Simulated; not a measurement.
# Rh4Si4, PBE: a self-consistent calculation at fixed positions

Program: an electronic-structure code (development build), plane waves with its own PAW datasets. The cell is strained, with displaced atoms. It was generated, and needn't be a real material.

## Input

Lengths are in Å, energies in eV and positions fractional. Keys for the starting density, mixing and convergence are left out.

```yaml
crystal:
  lattice:
    - [4.698141, 0.037651, 0.096449]
    - [0.037487, 4.493222, -0.072741]
    - [2.325272, -0.061477, 4.833712]
  atoms:
    - { symbol: Rh, position: [0.248959, 0.830099, 0.080779] }
    - { symbol: Rh, position: [0.305025, 0.318638, 0.407641] }
    - { symbol: Rh, position: [0.84911, 0.177891, 0.887974] }
    - { symbol: Rh, position: [0.672948, 0.690338, 0.642566] }
    - { symbol: Si, position: [0.141191, 0.870799, 0.642162] }
    - { symbol: Si, position: [0.343048, 0.363995, 0.870277] }
    - { symbol: Si, position: [0.758317, 0.140502, 0.400288] }
    - { symbol: Si, position: [0.715429, 0.662616, 0.087672] }
kpoints:
  mp_grid: { grid: [4, 4, 4], shift: [0.5, 0.5, 0.5] }
magnetization:
  spin_polarized: false
scf:
  occupations: { method: fermi_dirac }
  lower_state_search: "off"
hamiltonian:
  pseudopotentials: { kind: paw }
  xc: pbe
basis:
  ecutwfc: 420
```

## Result

- Free energy: -28156.1171 eV per cell, -3519.5146 eV per atom (its zero depends on the PAW datasets)
- Energy extrapolated to zero smearing: -28156.0917 eV per cell
- Valence electrons: 84
- k-points at the start of the run: 32
- Spin: not polarised

Electrons near each atom are the smooth valence density's integral over a sphere (radii in Å: Rh 1.40, Si 1.40). The spheres may overlap, only waves up to 11 Å⁻¹ are summed, and the values aren't ionic charges.

| Atom | Electrons |
|---|---|
| Rh 1 | 16.85 |
| Rh 2 | 16.73 |
| Rh 3 | 17.12 |
| Rh 4 | 17.04 |
| Si 5 | 4.83 |
| Si 6 | 4.30 |
| Si 7 | 3.89 |
| Si 8 | 3.96 |

Long-wave Fourier components of the smooth valence density, as its integral over the cell times exp(-iG·r), in electrons:

| h k l | d, Å | Re | Im |
|---|---|---|---|
| 0 0 1 | 4.783 | 2.70 | 6.52 |
| 0 1 0 | 4.491 | 2.20 | 0.11 |
| 1 0 1 | 4.244 | -13.2 | 2.59 |
| 1 0 0 | 4.191 | -3.03 | -2.52 |
| 0 1 -1 | 3.330 | 15.5 | 3.72 |
| 0 1 1 | 3.221 | 10.2 | 3.37 |
| 1 1 0 | 3.110 | 6.47 | -6.83 |
| 1 1 1 | 3.085 | 34.1 | -6.08 |
| 1 -1 1 | 3.084 | -34.1 | 5.67 |
| 1 -1 0 | 3.020 | 8.13 | 5.80 |
| 1 0 2 | 2.658 | 1.18 | -2.41 |
| 1 0 -1 | 2.619 | 28.5 | -2.29 |
| 0 0 2 | 2.392 | 7.60 | 0.73 |
| 2 0 1 | 2.349 | 2.04 | 8.50 |

This state isn't known to be the ground state.
